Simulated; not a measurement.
# S6La6B2C2, a composed functional: a self-consistent calculation at fixed positions

Program: an electronic-structure code (development build), plane waves with its own PAW datasets. The cell is a known structure type with other elements put in, at an estimated volume, with no exact symmetry. It was generated, and needn't be a real material.

## Input

Lengths are in Å, energies in eV and positions fractional. Keys for the starting density, mixing and convergence are left out.

```yaml
crystal:
  lattice:
    - [7.65594849, 0.06292993, 0.02350302]
    - [0.02978082, 3.95201103, 0.00639374]
    - [-1.95260494, 0.00201197, 10.51340831]
  atoms:
    - { symbol: S, position: [0.653548, 0.683835, 0.616878] }
    - { symbol: S, position: [0.326943, 0.198183, 0.409085] }
    - { symbol: La, position: [0.278255, 0.717795, 0.586662] }
    - { symbol: La, position: [0.698144, 0.212322, 0.398157] }
    - { symbol: S, position: [0.097925, 0.232354, 0.129347] }
    - { symbol: S, position: [0.909979, 0.780865, 0.892794] }
    - { symbol: La, position: [0.597647, 0.294297, 0.781209] }
    - { symbol: La, position: [0.399235, 0.77557, 0.180828] }
    - { symbol: S, position: [0.022926, 0.277427, 0.62585] }
    - { symbol: S, position: [0.947277, 0.811508, 0.368751] }
    - { symbol: La, position: [0.20995, 0.231386, 0.905425] }
    - { symbol: La, position: [0.781367, 0.749003, 0.115835] }
    - { symbol: B, position: [0.538376, 0.246045, 0.026356] }
    - { symbol: B, position: [0.465581, 0.740772, 0.955347] }
    - { symbol: C, position: [0.392927, 0.743467, 0.828371] }
    - { symbol: C, position: [0.597186, 0.272392, 0.182983] }
kpoints:
  mp_grid: { grid: [3, 5, 2], shift: [0.0, 0.0, 0.5] }
magnetization:
  spin_polarized: false
scf:
  occupations: { method: fermi_dirac, width: 0.1216 }
  lower_state_search: "off"
hamiltonian:
  pseudopotentials: { kind: paw }
  xc:
    exchange: { pbe: { weight: 1.0, kappa: 1.263, mu: 0.1474 } }
    correlation: { pbe: { weight: 1.0, beta: 0.0377 } }
basis:
  ecutwfc: 420
```

## Result

- Free energy: -43351.1080 eV per cell, -2709.4443 eV per atom (its zero depends on the PAW datasets)
- Energy extrapolated to zero smearing: -43350.9552 eV per cell
- Valence electrons: 116
- k-points at the start of the run: 15
- Spin: not polarised

Electrons near each atom are the smooth valence density's integral over a sphere (radii in Å: S 1.32, La 1.40, B 1.15, C 1.06). The spheres may overlap, only waves up to 11 Å⁻¹ are summed, and the values aren't ionic charges.

| Atom | Electrons |
|---|---|
| S 1 | 5.49 |
| S 2 | 5.34 |
| La 3 | 8.33 |
| La 4 | 8.44 |
| S 5 | 5.35 |
| S 6 | 5.31 |
| La 7 | 8.44 |
| La 8 | 8.41 |
| S 9 | 5.26 |
| S 10 | 5.38 |
| La 11 | 8.37 |
| La 12 | 8.39 |
| B 13 | 2.96 |
| B 14 | 3.53 |
| C 15 | 4.14 |
| C 16 | 3.97 |

Long-wave Fourier components of the smooth valence density, as its integral over the cell times exp(-iG·r), in electrons:

| h k l | d, Å | Re | Im |
|---|---|---|---|
| 0 0 1 | 10.519 | 5.73 | -0.88 |
| 1 0 0 | 7.531 | -12.7 | -0.04 |
| 1 0 -1 | 6.721 | -8.60 | -0.33 |
| 1 0 1 | 5.661 | 4.64 | -1.59 |
| 0 0 2 | 5.260 | 0.21 | -2.59 |
| 1 0 -2 | 4.729 | 7.27 | -6.05 |
| 1 0 2 | 3.989 | 6.15 | -3.12 |
| 0 1 0 | 3.952 | 1.18 | -0.17 |
| 2 0 -1 | 3.766 | -0.66 | -0.38 |
| 2 0 0 | 3.765 | -5.22 | -1.25 |
| 0 1 1 | 3.703 | 1.36 | -4.32 |
| 0 1 -1 | 3.695 | -0.01 | 7.57 |
| 1 1 0 | 3.522 | 1.76 | -1.36 |
| 0 0 3 | 3.506 | -9.05 | -0.24 |

This state isn't known to be the ground state.
